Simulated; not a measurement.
# MgS, revPBE: a self-consistent calculation at fixed positions

Program: an electronic-structure code (development build), plane waves with its own PAW datasets. The cell is a known structure type with other elements put in, at an estimated volume. It was generated, and needn't be a real material.

## Input

Lengths are in Å, energies in eV and positions fractional. Keys for the starting density, mixing and convergence are left out.

```yaml
crystal:
  lattice:
    - [0.0, 2.592253, 2.592253]
    - [2.592253, 0.0, 2.592253]
    - [2.592253, 2.592253, 0.0]
  atoms:
    - { symbol: Mg, position: [0.0, 0.0, 0.0] }
    - { symbol: S, position: [0.5, 0.5, 0.5] }
kpoints:
  mp_grid: { grid: [6, 6, 6], shift: [0.0, 0.0, 0.0] }
magnetization:
  spin_polarized: false
scf:
  occupations: { method: tetrahedron }
  lower_state_search: "off"
hamiltonian:
  pseudopotentials: { kind: paw }
  xc: revpbe
basis:
  ecutwfc: 420
```

## Result

- Free energy: -2833.2130 eV per cell, -1416.6065 eV per atom (its zero depends on the PAW datasets)
- Valence electrons: 16
- k-points at the start of the run: 16
- Spin: not polarised

Electrons near each atom are the smooth valence density's integral over a sphere (radii in Å: Mg 1.40, S 1.32). The spheres may overlap, only waves up to 11 Å⁻¹ are summed, and the values aren't ionic charges.

| Atom | Electrons |
|---|---|
| Mg 1 | 8.96 |
| S 2 | 5.51 |

Long-wave Fourier components of the smooth valence density, as its integral over the cell times exp(-iG·r), in electrons:

| h k l | d, Å | Re | Im |
|---|---|---|---|
| 0 0 1 | 2.993 | 4.35 | 0.00 |
| 0 1 0 | 2.993 | 4.35 | 0.00 |
| 1 0 0 | 2.993 | 4.35 | 0.00 |
| 1 1 1 | 2.993 | 4.35 | 0.00 |
| 0 1 1 | 2.592 | 8.59 | 0.00 |
| 1 0 1 | 2.592 | 8.59 | 0.00 |
| 1 1 0 | 2.592 | 8.59 | 0.00 |
| 0 1 -1 | 1.833 | 5.89 | 0.00 |
| 1 0 -1 | 1.833 | 5.89 | 0.00 |
| 1 1 2 | 1.833 | 5.89 | 0.00 |
| 1 2 1 | 1.833 | 5.89 | 0.00 |
| 1 -1 0 | 1.833 | 5.89 | 0.00 |
| 2 1 1 | 1.833 | 5.89 | 0.00 |
| 0 1 2 | 1.563 | 4.77 | 0.00 |

This state isn't known to be the ground state.
